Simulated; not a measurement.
# Cs2F6Co, r2SCAN: a self-consistent calculation at fixed positions

Program: an electronic-structure code (development build), plane waves with its own PAW datasets. The cell is a slab in vacuum. It was generated, and needn't be a real material.

## Input

Lengths are in Å, energies in eV and positions fractional. Keys for the starting density, mixing and convergence are left out.

```yaml
crystal:
  lattice:
    - [8.658703, 0.0, 0.0]
    - [0.175937, -6.210048, 0.0]
    - [0.0, 0.0, 19.10029669]
  atoms:
    - { symbol: Cs, position: [0.655371, 0.895432, 0.55498074] }
    - { symbol: Cs, position: [0.156904, 0.877565, 0.53752413] }
    - { symbol: F, position: [0.89714, 0.091314, 0.45145092] }
    - { symbol: F, position: [0.373583, 0.586883, 0.48466369] }
    - { symbol: F, position: [0.408626, 0.194736, 0.47864427] }
    - { symbol: F, position: [0.909736, 0.672092, 0.44501927] }
    - { symbol: F, position: [0.583621, 0.39784, 0.54577234] }
    - { symbol: F, position: [0.197597, 0.391356, 0.54047578] }
    - { symbol: Co, position: [0.388564, 0.436102, 0.54325905] }
kpoints:
  mp_grid: { grid: [2, 3, 1], shift: [0.5, 0.5, 0.0] }
magnetization:
  spin_polarized: false
scf:
  occupations: { method: fermi_dirac }
  lower_state_search: "off"
hamiltonian:
  pseudopotentials: { kind: paw }
  xc: r2scan
efield:
  axis: 3
  dipole_correction: true
basis:
  ecutwfc: 500
```

## Result

- Free energy: -21356.9490 eV per cell, -2372.9943 eV per atom (its zero depends on the PAW datasets)
- Energy extrapolated to zero smearing: -21356.8212 eV per cell
- Valence electrons: 77
- k-points at the start of the run: 3
- Spin: not polarised

Electrons near each atom are the smooth valence density's integral over a sphere (radii in Å: Cs 1.40, F 0.96, Co 1.39). The spheres may overlap, only waves up to 11 Å⁻¹ are summed, and the values aren't ionic charges.

| Atom | Electrons |
|---|---|
| Cs 1 | 6.66 |
| Cs 2 | 6.67 |
| F 3 | 6.49 |
| F 4 | 7.05 |
| F 5 | 6.61 |
| F 6 | 6.48 |
| F 7 | 6.78 |
| F 8 | 6.79 |
| Co 9 | 19.86 |

Long-wave Fourier components of the smooth valence density, as the integral over the cell of the density times exp(-iG·r), in electrons:

| h k l | d, Å | Re | Im |
|---|---|---|---|
| 0 0 1 | 19.100 | -73.4 | 6.70 |
| 0 0 2 | 9.550 | 63.3 | -12.1 |
| 1 0 0 | 8.655 | -15.1 | -14.0 |
| 1 0 1 | 7.884 | 19.1 | 6.78 |
| 1 0 -1 | 7.884 | 10.4 | 21.3 |
| 1 0 2 | 6.413 | -22.1 | -0.64 |
| 1 0 -2 | 6.413 | -5.56 | -27.3 |
| 0 0 3 | 6.367 | -48.6 | 15.4 |
| 0 1 0 | 6.210 | -15.8 | -6.40 |
| 0 1 1 | 5.906 | 17.3 | 2.27 |
| 0 1 -1 | 5.906 | 13.7 | 10.7 |
| 0 1 2 | 5.206 | -18.0 | 1.62 |
| 0 1 -2 | 5.206 | -10.8 | -14.8 |
| 1 0 3 | 5.129 | 23.8 | -3.70 |

This state isn't known to be the ground state. Spin polarisation was switched off, and a magnetic state may lie much lower.
